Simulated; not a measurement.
# Ag2S4Al2, PBE with spin-orbit coupling: a self-consistent calculation at fixed positions

Program: an electronic-structure code (development build), plane waves with its own PAW datasets. The cell is a known structure type with other elements put in, at an estimated volume. It was generated, and needn't be a real material.

## Input

Lengths are in Å, energies in eV and positions fractional. Keys for the starting density, mixing and convergence are left out.

```yaml
crystal:
  lattice:
    - [0.0, 5.637785, 0.0]
    - [5.637785, 0.0, 0.0]
    - [2.818893, 2.818893, -5.087827]
  atoms:
    - { symbol: Ag, position: [0.0, 0.0, 0.0] }
    - { symbol: Ag, position: [0.75, 0.25, 0.5] }
    - { symbol: S, position: [0.375, 0.395, 0.75] }
    - { symbol: S, position: [0.605, 0.125, 0.25] }
    - { symbol: S, position: [0.875, 0.855, 0.75] }
    - { symbol: S, position: [0.145, 0.625, 0.25] }
    - { symbol: Al, position: [0.5, 0.5, 0.0] }
    - { symbol: Al, position: [0.25, 0.75, 0.5] }
kpoints:
  mp_grid: { grid: [4, 4, 4], shift: [0.0, 0.0, 0.5] }
magnetization:
  noncollinear: true
  spin_orbit: true
scf:
  occupations: { method: gaussian, width: 0.0937 }
hamiltonian:
  pseudopotentials: { kind: paw_fr }
  xc: pbe
basis:
  ecutwfc: 420
```

## Result

- Free energy: -19874.7545 eV per cell, -2484.3443 eV per atom (its zero depends on the PAW datasets)
- Energy extrapolated to zero smearing: -19874.7545 eV per cell
- Valence electrons: 68
- k-points at the start of the run: 11
- Spin: spinor wavefunctions, with every site's spin moment under 0.01 μB

Electrons near each atom are the smooth valence density's integral over a sphere (radii in Å: Ag 1.40, S 1.32, Al 1.40). The spheres may overlap, only waves up to 11 Å⁻¹ are summed, and the values aren't ionic charges.

| Atom | Electrons |
|---|---|
| Ag 1 | 18.25 |
| Ag 2 | 18.25 |
| S 3 | 5.54 |
| S 4 | 5.54 |
| S 5 | 5.54 |
| S 6 | 5.54 |
| Al 7 | 2.35 |
| Al 8 | 2.35 |

Long-wave Fourier components of the smooth valence density, as its integral over the cell times exp(-iG·r), in electrons:

| h k l | d, Å | Re | Im |
|---|---|---|---|
| 0 1 0 | 4.931 | 13.8 | -13.8 |
| 0 1 1 | 4.931 | 13.8 | 13.8 |
| 1 0 0 | 4.931 | 13.8 | 13.8 |
| 1 0 1 | 4.931 | 13.8 | -13.8 |
| 1 1 0 | 3.138 | 27.1 | 11.3 |
| 1 1 2 | 3.138 | 27.1 | -11.3 |
| 1 -1 1 | 3.138 | 27.1 | 11.3 |
| 1 -1 -1 | 3.138 | 27.1 | -11.3 |
| 0 1 -1 | 2.906 | 12.5 | 12.5 |
| 1 0 2 | 2.906 | 12.5 | 12.5 |
| 1 0 -1 | 2.906 | 12.5 | -12.5 |
| 0 1 2 | 2.906 | 12.5 | -12.5 |
| 0 2 1 | 2.819 | 15.5 | 0.00 |
| 2 0 1 | 2.819 | 15.5 | 0.00 |

This state isn't known to be the ground state.
